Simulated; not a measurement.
# CoLaO3, r2SCAN: a self-consistent calculation at fixed positions

Program: an electronic-structure code (development build), plane waves with its own PAW datasets. The cell is a crystal's, with a point defect. It was generated, and needn't be a real material.

## Input

Lengths are in Å, energies in eV and positions fractional. Keys for the starting density, mixing and convergence are left out.

```yaml
crystal:
  lattice:
    - [3.742539, -0.030021, -0.013489]
    - [-0.030021, 3.759422, -0.000281]
    - [-0.013489, -0.000281, 3.821066]
  atoms:
    - { symbol: Co, position: [0.490814, 0.506942, 0.51046] }
    - { symbol: La, position: [0.972785, 0.007306, 0.969517] }
    - { symbol: O, position: [0.517325, 0.473825, 0.981123] }
    - { symbol: O, position: [0.00013, 0.475728, 0.482432] }
    - { symbol: O, position: [0.501722, 0.000554, 0.505473] }
kpoints:
  mp_grid: { grid: [5, 5, 5], shift: [0.5, 0.5, 0.0] }
magnetization:
  spin_polarized: false
scf:
  occupations: { method: fermi_dirac, width: 0.0495 }
  lower_state_search: "off"
hamiltonian:
  pseudopotentials: { kind: paw }
  xc: r2scan
basis:
  ecutwfc: 500
```

## Result

- Free energy: -13106.5512 eV per cell, -2621.3102 eV per atom (its zero depends on the PAW datasets)
- Energy extrapolated to zero smearing: -13106.5511 eV per cell
- Valence electrons: 46
- k-points at the start of the run: 63
- Spin: not polarised

Electrons near each atom are the smooth valence density's integral over a sphere (radii in Å: Co 1.39, La 1.40, O 0.95). The spheres may overlap, only waves up to 11 Å⁻¹ are summed, and the values aren't ionic charges.

| Atom | Electrons |
|---|---|
| Co 1 | 18.18 |
| La 2 | 8.19 |
| O 3 | 5.79 |
| O 4 | 5.78 |
| O 5 | 5.79 |

Long-wave Fourier components of the smooth valence density, as the integral over the cell of the density times exp(-iG·r), in electrons:

| h k l | d, Å | Re | Im |
|---|---|---|---|
| 0 0 1 | 3.821 | -13.3 | 2.21 |
| 0 1 0 | 3.759 | -13.1 | -1.28 |
| 1 0 0 | 3.742 | -13.2 | 0.76 |
| 1 0 -1 | 2.683 | 10.8 | 2.92 |
| 0 1 -1 | 2.680 | 10.7 | -0.66 |
| 0 1 1 | 2.679 | 10.7 | -0.76 |
| 1 -1 0 | 2.674 | 10.5 | 1.45 |
| 1 0 1 | 2.664 | 10.5 | 0.35 |
| 1 1 0 | 2.631 | 10.6 | 0.21 |
| 1 -1 -1 | 2.196 | 1.76 | -3.85 |
| 1 -1 1 | 2.186 | 1.74 | -0.44 |
| 1 1 -1 | 2.172 | 1.89 | -0.96 |
| 1 1 1 | 2.162 | 1.57 | 2.43 |
| 0 0 2 | 1.911 | 18.5 | 0.31 |

This state isn't known to be the ground state. Spin polarisation was switched off, and a magnetic state may lie much lower.
